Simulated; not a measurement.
# Pb2Ga4O8, a composed functional: a self-consistent calculation at fixed positions

Program: an electronic-structure code (development build), plane waves with its own PAW datasets. The cell is strained, with displaced atoms. It was generated, and needn't be a real material.

## Input

Lengths are in Å, energies in eV and positions fractional. Keys for the starting density, mixing and convergence are left out.

```yaml
crystal:
  lattice:
    - [-8.491127, 0.174072, -0.084083]
    - [0.051185, -0.12418, 5.128122]
    - [-0.070061, 4.467034, 2.451966]
  atoms:
    - { symbol: Pb, position: [0.759805, 0.983306, 0.029857] }
    - { symbol: Pb, position: [0.231043, 0.001853, 0.96735] }
    - { symbol: Ga, position: [0.956089, 0.282292, 0.337266] }
    - { symbol: Ga, position: [0.057672, 0.673745, 0.580537] }
    - { symbol: Ga, position: [0.559654, 0.266416, 0.34485] }
    - { symbol: Ga, position: [0.436116, 0.648281, 0.620085] }
    - { symbol: O, position: [0.969844, 0.628701, 0.354973] }
    - { symbol: O, position: [0.080838, 0.016959, 0.599384] }
    - { symbol: O, position: [0.558741, 0.613331, 0.355361] }
    - { symbol: O, position: [0.451519, 0.959345, 0.679793] }
    - { symbol: O, position: [0.013951, 0.325999, 0.007673] }
    - { symbol: O, position: [0.506712, 0.310441, 0.045715] }
    - { symbol: O, position: [0.7693, 0.090823, 0.404193] }
    - { symbol: O, position: [0.244374, 0.458974, 0.638049] }
kpoints:
  mp_grid: { grid: [2, 4, 4], shift: [0.0, 0.0, 0.0] }
magnetization:
  spin_polarized: false
scf:
  occupations: { method: cold, width: 0.1971 }
  lower_state_search: "off"
hamiltonian:
  pseudopotentials: { kind: paw }
  xc: { exchange: { rpw86: 0.57, slater: 0.43 }, correlation: pbe }
basis:
  ecutwfc: 420
```

## Result

- Free energy: -43069.0684 eV per cell, -3076.3620 eV per atom (its zero depends on the PAW datasets)
- Energy extrapolated to zero smearing: -43069.0684 eV per cell
- Valence electrons: 128
- k-points at the start of the run: 20
- Spin: not polarised

Electrons near each atom are the smooth valence density's integral over a sphere (radii in Å: Pb 1.40, Ga 1.40, O 0.95). The spheres may overlap, only waves up to 11 Å⁻¹ are summed, and the values aren't ionic charges.

| Atom | Electrons |
|---|---|
| Pb 1 | 11.89 |
| Pb 2 | 11.97 |
| Ga 3 | 14.32 |
| Ga 4 | 14.40 |
| Ga 5 | 14.38 |
| Ga 6 | 13.38 |
| O 7 | 6.03 |
| O 8 | 5.77 |
| O 9 | 5.77 |
| O 10 | 5.73 |
| O 11 | 5.79 |
| O 12 | 5.89 |
| O 13 | 5.74 |
| O 14 | 5.73 |

Long-wave Fourier components of the smooth valence density, as the integral over the cell of the density times exp(-iG·r), in electrons:

| h k l | d, Å | Re | Im |
|---|---|---|---|
| 1 0 0 | 8.485 | 3.49 | -2.96 |
| 0 1 0 | 4.553 | 3.45 | -7.97 |
| 0 0 1 | 4.522 | -19.1 | -6.55 |
| 0 1 1 | 4.368 | -1.33 | -8.70 |
| 2 0 0 | 4.242 | 28.3 | -5.70 |
| 1 -1 0 | 4.075 | -9.60 | 7.12 |
| 1 0 1 | 4.060 | 23.8 | -0.86 |
| 1 1 0 | 3.951 | 12.8 | 5.90 |
| 1 0 -1 | 3.925 | -27.0 | 5.58 |
| 1 1 1 | 3.890 | -7.01 | -8.90 |
| 1 -1 -1 | 3.877 | 12.6 | -6.53 |
| 2 -1 0 | 3.162 | -24.9 | 1.90 |
| 2 0 1 | 3.159 | -28.6 | -6.75 |
| 2 1 1 | 3.049 | -25.9 | -4.45 |

This state isn't known to be the ground state.
